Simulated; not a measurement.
# Cr2O8V2, PBE: a self-consistent calculation at fixed positions

Program: an electronic-structure code (development build), plane waves with its own PAW datasets. The cell is strained, with displaced atoms. It was generated, and needn't be a real material.

## Input

Lengths are in Å, energies in eV and positions fractional. Keys for the starting density, mixing and convergence are left out.

```yaml
crystal:
  lattice:
    - [2.81522639, 4.15318682, 0.02508675]
    - [2.80369459, -4.14536408, -0.03679728]
    - [0.01257073, -0.04506345, -6.06634788]
  atoms:
    - { symbol: Cr, position: [0.99926501, 0.98209167, 0.99052361] }
    - { symbol: Cr, position: [0.99028961, 0.98662145, 0.50673647] }
    - { symbol: O, position: [0.23937366, 0.75165349, 0.97214159] }
    - { symbol: O, position: [0.7264682, 0.23193447, 0.48137203] }
    - { symbol: O, position: [0.77011268, 0.26105487, 0.01972912] }
    - { symbol: O, position: [0.24823185, 0.79003769, 0.49557501] }
    - { symbol: O, position: [0.744745, 0.77274593, 0.73539141] }
    - { symbol: O, position: [0.26462815, 0.22387604, 0.23367404] }
    - { symbol: O, position: [0.78230927, 0.73447149, 0.24294615] }
    - { symbol: O, position: [0.23664306, 0.281566, 0.74422768] }
    - { symbol: V, position: [0.36658741, 0.65315203, 0.76719298] }
    - { symbol: V, position: [0.65708384, 0.35320262, 0.23037272] }
kpoints:
  mp_grid: { grid: [4, 4, 3], shift: [0.5, 0.5, 0.0] }
magnetization:
  spin_polarized: false
scf:
  occupations: { method: cold, width: 0.1439 }
  lower_state_search: "off"
hamiltonian:
  pseudopotentials: { kind: paw }
  xc: pbe
basis:
  ecutwfc: 420
```

## Result

- Free energy: -17121.4219 eV per cell, -1426.7852 eV per atom (its zero depends on the PAW datasets)
- Energy extrapolated to zero smearing: -17121.4136 eV per cell
- Valence electrons: 102
- k-points at the start of the run: 24
- Spin: not polarised

Electrons near each atom are the smooth valence density's integral over a sphere (radii in Å: Cr 1.40, O 0.95, V 1.40). The spheres may overlap, only waves up to 11 Å⁻¹ are summed, and the values aren't ionic charges.

| Atom | Electrons |
|---|---|
| Cr 1 | 13.66 |
| Cr 2 | 13.76 |
| O 3 | 5.85 |
| O 4 | 5.65 |
| O 5 | 5.86 |
| O 6 | 5.57 |
| O 7 | 5.76 |
| O 8 | 5.65 |
| O 9 | 5.72 |
| O 10 | 5.70 |
| V 11 | 14.54 |
| V 12 | 14.97 |

Long-wave Fourier components of the smooth valence density, as its integral over the cell times exp(-iG·r), in electrons:

| h k l | d, Å | Re | Im |
|---|---|---|---|
| 0 0 1 | 6.066 | 2.52 | 0.70 |
| 1 0 0 | 4.659 | 11.3 | 1.49 |
| 0 1 0 | 4.646 | 12.2 | 2.40 |
| 1 -1 0 | 4.149 | 15.6 | -3.30 |
| 0 1 1 | 3.710 | -20.2 | 0.40 |
| 1 0 -1 | 3.704 | -16.0 | -0.62 |
| 1 0 1 | 3.686 | 16.7 | -1.09 |
| 0 1 -1 | 3.668 | 13.5 | -0.98 |
| 1 -1 -1 | 3.449 | 21.1 | -2.41 |
| 1 -1 1 | 3.401 | -22.0 | 2.57 |
| 0 0 2 | 3.033 | 2.01 | -0.67 |
| 1 1 0 | 2.809 | 32.7 | 1.50 |
| 0 1 2 | 2.554 | 21.5 | 1.72 |
| 1 1 1 | 2.553 | 1.25 | -0.58 |

This state isn't known to be the ground state.
